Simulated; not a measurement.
# Nb2Te8, PBE: a self-consistent calculation at fixed positions

Program: an electronic-structure code (development build), plane waves with its own PAW datasets. The cell is strained, with displaced atoms. It was generated, and needn't be a real material.

## Input

Lengths are in Å, energies in eV and positions fractional. Keys for the starting density, mixing and convergence are left out.

```yaml
crystal:
  lattice:
    - [6.932025, 0.004122, 0.117722]
    - [0.004122, 6.578009, -0.165253]
    - [0.123041, -0.17272, 7.010084]
  atoms:
    - { symbol: Nb, position: [0.006877, 0.015631, 0.232769] }
    - { symbol: Nb, position: [0.995579, 0.031318, 0.735505] }
    - { symbol: Te, position: [0.175138, 0.314468, 0.015223] }
    - { symbol: Te, position: [0.710864, 0.135826, 0.988141] }
    - { symbol: Te, position: [0.83228, 0.675794, 0.034658] }
    - { symbol: Te, position: [0.333072, 0.856863, 0.99237] }
    - { symbol: Te, position: [0.849148, 0.332918, 0.496122] }
    - { symbol: Te, position: [0.319029, 0.158077, 0.505974] }
    - { symbol: Te, position: [0.140072, 0.665683, 0.494506] }
    - { symbol: Te, position: [0.675703, 0.838294, 0.513198] }
kpoints:
  mp_grid: { grid: [3, 3, 3], shift: [0.5, 0.0, 0.0] }
magnetization:
  spin_polarized: false
scf:
  occupations: { method: fermi_dirac }
  lower_state_search: "off"
hamiltonian:
  pseudopotentials: { kind: paw }
  xc: pbe
basis:
  ecutwfc: 420
```

## Result

- Free energy: -64945.9371 eV per cell, -6494.5937 eV per atom (its zero depends on the PAW datasets)
- Energy extrapolated to zero smearing: -64945.8366 eV per cell
- Valence electrons: 154
- k-points at the start of the run: 14
- Spin: not polarised

Electrons near each atom are the smooth valence density's integral over a sphere (radii in Å: Nb 1.40, Te 1.40). The spheres may overlap, only waves up to 11 Å⁻¹ are summed, and the values aren't ionic charges.

| Atom | Electrons |
|---|---|
| Nb 1 | 11.19 |
| Nb 2 | 11.19 |
| Te 3 | 14.04 |
| Te 4 | 14.11 |
| Te 5 | 13.97 |
| Te 6 | 13.98 |
| Te 7 | 14.05 |
| Te 8 | 14.01 |
| Te 9 | 13.98 |
| Te 10 | 13.96 |

Long-wave Fourier components of the smooth valence density, as its integral over the cell times exp(-iG·r), in electrons:

| h k l | d, Å | Re | Im |
|---|---|---|---|
| 0 0 1 | 7.000 | -0.17 | -1.80 |
| 1 0 0 | 6.929 | 30.4 | 1.34 |
| 0 1 0 | 6.572 | 29.0 | -3.11 |
| 1 0 1 | 5.012 | -2.20 | -3.15 |
| 0 1 -1 | 4.915 | 2.83 | -3.91 |
| 1 0 -1 | 4.842 | -1.41 | 3.95 |
| 1 1 0 | 4.774 | -9.49 | -4.91 |
| 1 -1 0 | 4.762 | -1.06 | 5.07 |
| 0 1 1 | 4.677 | 6.97 | 3.56 |
| 1 -1 1 | 4.052 | -0.68 | 1.28 |
| 1 1 -1 | 3.967 | 2.18 | -3.69 |
| 1 1 1 | 3.922 | 2.58 | 1.45 |
| 1 -1 -1 | 3.832 | 6.14 | 5.50 |
| 0 0 2 | 3.500 | 67.4 | -8.33 |

This state isn't known to be the ground state.
